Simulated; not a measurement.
# Mo6Si2, LDA: a self-consistent calculation at fixed positions

Program: an electronic-structure code (development build), plane waves with its own PAW datasets. The cell matches entry 1539176 of the Crystallography Open Database, at 1.022 times its volume per atom.

## Input

Lengths are in Å, energies in eV and positions fractional. Keys for the starting density, mixing and convergence are left out.

```yaml
crystal:
  lattice:
    - [4.92837195, 0.0, 0.0]
    - [0.0, 4.92837195, 0.0]
    - [0.0, 0.0, 4.92837195]
  atoms:
    - { symbol: Mo, position: [0.25, 0.0, 0.5], spin: 2, spin_axis: [-0.30075, 0.28427, 0.91035] }
    - { symbol: Mo, position: [0.5, 0.75, 0.0], spin: 2, spin_axis: [0.09639, -0.27729, 0.95594] }
    - { symbol: Mo, position: [0.75, 0.0, 0.5], spin: 2, spin_axis: [0.25793, 0.71238, 0.65268] }
    - { symbol: Mo, position: [0.5, 0.25, 0.0], spin: 2, spin_axis: [0.80023, 0.53578, -0.2694] }
    - { symbol: Mo, position: [0.0, 0.5, 0.75], spin: 2, spin_axis: [0.73022, -0.11451, 0.67355] }
    - { symbol: Mo, position: [0.0, 0.5, 0.25], spin: 2, spin_axis: [0.74775, 0.59285, -0.299] }
    - { symbol: Si, position: [0.0, 0.0, 0.0] }
    - { symbol: Si, position: [0.5, 0.5, 0.5] }
kpoints:
  mp_grid: { grid: [4, 4, 4], shift: [0.0, 0.0, 0.0] }
magnetization:
  noncollinear: true
  spin_orbit: false
scf:
  occupations: { method: gaussian, width: 0.2132 }
hamiltonian:
  pseudopotentials: { kind: paw }
  xc: lda
basis:
  ecutwfc: 420
```

## Result

- Free energy: -30277.0200 eV per cell, -3784.6275 eV per atom (its zero depends on the PAW datasets)
- Energy extrapolated to zero smearing: -30276.9655 eV per cell
- Valence electrons: 92
- k-points at the start of the run: 64
- Spin: spinor wavefunctions, with every site's spin moment under 0.01 μB

Electrons near each atom are the smooth valence density's integral over a sphere (radii in Å: Mo 1.40, Si 1.40). The spheres may overlap, only waves up to 11 Å⁻¹ are summed, and the values aren't ionic charges.

| Atom | Electrons |
|---|---|
| Mo 1 | 12.96 |
| Mo 2 | 12.96 |
| Mo 3 | 12.96 |
| Mo 4 | 12.96 |
| Mo 5 | 12.96 |
| Mo 6 | 12.96 |
| Si 7 | 3.69 |
| Si 8 | 3.69 |

Long-wave Fourier components of the smooth valence density, as its integral over the cell times exp(-iG·r), in electrons:

| h k l | d, Å | Re | Im |
|---|---|---|---|
| 0 1 1 | 3.485 | -14.7 | 0.00 |
| 0 1 -1 | 3.485 | -14.7 | 0.00 |
| 1 0 1 | 3.485 | -14.7 | 0.00 |
| 1 0 -1 | 3.485 | -14.7 | 0.00 |
| 1 1 0 | 3.485 | -14.7 | 0.00 |
| 1 -1 0 | 3.485 | -14.7 | 0.00 |
| 0 0 2 | 2.464 | 13.3 | 0.00 |
| 0 2 0 | 2.464 | 13.3 | 0.00 |
| 2 0 0 | 2.464 | 13.3 | 0.00 |
| 0 1 2 | 2.204 | 20.4 | 0.00 |
| 0 1 -2 | 2.204 | 20.4 | 0.00 |
| 0 2 1 | 2.204 | -20.4 | 0.00 |
| 0 2 -1 | 2.204 | -20.4 | 0.00 |
| 1 0 2 | 2.204 | -20.4 | 0.00 |

This state isn't known to be the ground state.
